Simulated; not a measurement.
# Bi2Br2Te4Al2PtLi, revPBE: a self-consistent calculation at fixed positions

Program: an electronic-structure code (development build), plane waves with its own PAW datasets. The cell is a stack of two films. It was generated, and needn't be a real material.

## Input

Lengths are in Å, energies in eV and positions fractional. Keys for the starting density, mixing and convergence are left out.

```yaml
crystal:
  lattice:
    - [4.340127, 0.067024, -0.004519]
    - [-2.112019, 3.638526, 0.112954]
    - [-0.021131, 0.597643, 20.482043]
  atoms:
    - { symbol: Bi, position: [0.131682, 0.870392, 0.042091] }
    - { symbol: Bi, position: [0.803087, 0.228288, 0.449069] }
    - { symbol: Br, position: [0.439098, 0.537483, 0.247337] }
    - { symbol: Br, position: [0.126053, 0.870121, 0.651339] }
    - { symbol: Te, position: [0.815187, 0.229465, 0.132648] }
    - { symbol: Te, position: [0.477415, 0.522923, 0.538463] }
    - { symbol: Te, position: [0.144092, 0.870014, 0.360115] }
    - { symbol: Te, position: [0.803037, 0.217336, 0.762568] }
    - { symbol: Al, position: [0.409683, 0.500283, 0.845709] }
    - { symbol: Al, position: [0.068336, 0.805021, 0.929054] }
    - { symbol: Pt, position: [0.708735, 0.153786, 0.892592] }
    - { symbol: Li, position: [0.40355, 0.49608, 0.972398] }
kpoints:
  mp_grid: { grid: [5, 5, 1], shift: [0.5, 0.0, 0.0] }
magnetization:
  spin_polarized: false
scf:
  occupations: { method: fermi_dirac }
  lower_state_search: "off"
hamiltonian:
  pseudopotentials: { kind: paw }
  xc: revpbe
basis:
  ecutwfc: 420
```

## Result

- Free energy: -72154.0102 eV per cell, -6012.8342 eV per atom (its zero depends on the PAW datasets)
- Energy extrapolated to zero smearing: -72153.8825 eV per cell
- Valence electrons: 135
- k-points at the start of the run: 13
- Spin: not polarised

Electrons near each atom are the smooth valence density's integral over a sphere (radii in Å: Bi 1.40, Br 1.40, Te 1.40, Al 1.40, Pt 1.40, Li 1.40). The spheres may overlap, only waves up to 11 Å⁻¹ are summed, and the values aren't ionic charges.

| Atom | Electrons |
|---|---|
| Bi 1 | 13.01 |
| Bi 2 | 12.76 |
| Br 3 | 5.93 |
| Br 4 | 5.95 |
| Te 5 | 13.91 |
| Te 6 | 13.98 |
| Te 7 | 14.00 |
| Te 8 | 13.98 |
| Al 9 | 2.06 |
| Al 10 | 2.53 |
| Pt 11 | 17.18 |
| Li 12 | 3.04 |

Long-wave Fourier components of the smooth valence density, as its integral over the cell times exp(-iG·r), in electrons:

| h k l | d, Å | Re | Im |
|---|---|---|---|
| 0 0 1 | 20.455 | 3.85 | 1.16 |
| 0 0 2 | 10.227 | 16.0 | 12.2 |
| 0 0 3 | 6.818 | -12.1 | -13.2 |
| 0 0 4 | 5.114 | -8.22 | -3.81 |
| 0 0 5 | 4.091 | -11.5 | 12.1 |
| 1 0 0 | 3.786 | 7.79 | 18.4 |
| 1 0 1 | 3.741 | -7.15 | 1.77 |
| 1 0 -1 | 3.705 | 21.4 | 15.6 |
| 1 -1 0 | 3.683 | -25.6 | 1.60 |
| 0 1 0 | 3.666 | 11.6 | -20.2 |
| 0 1 1 | 3.646 | 25.6 | -8.03 |
| 1 -1 -1 | 3.646 | -6.85 | 6.67 |
| 1 -1 1 | 3.605 | -24.8 | -4.53 |
| 1 0 2 | 3.583 | -11.7 | -5.58 |

This state isn't known to be the ground state.
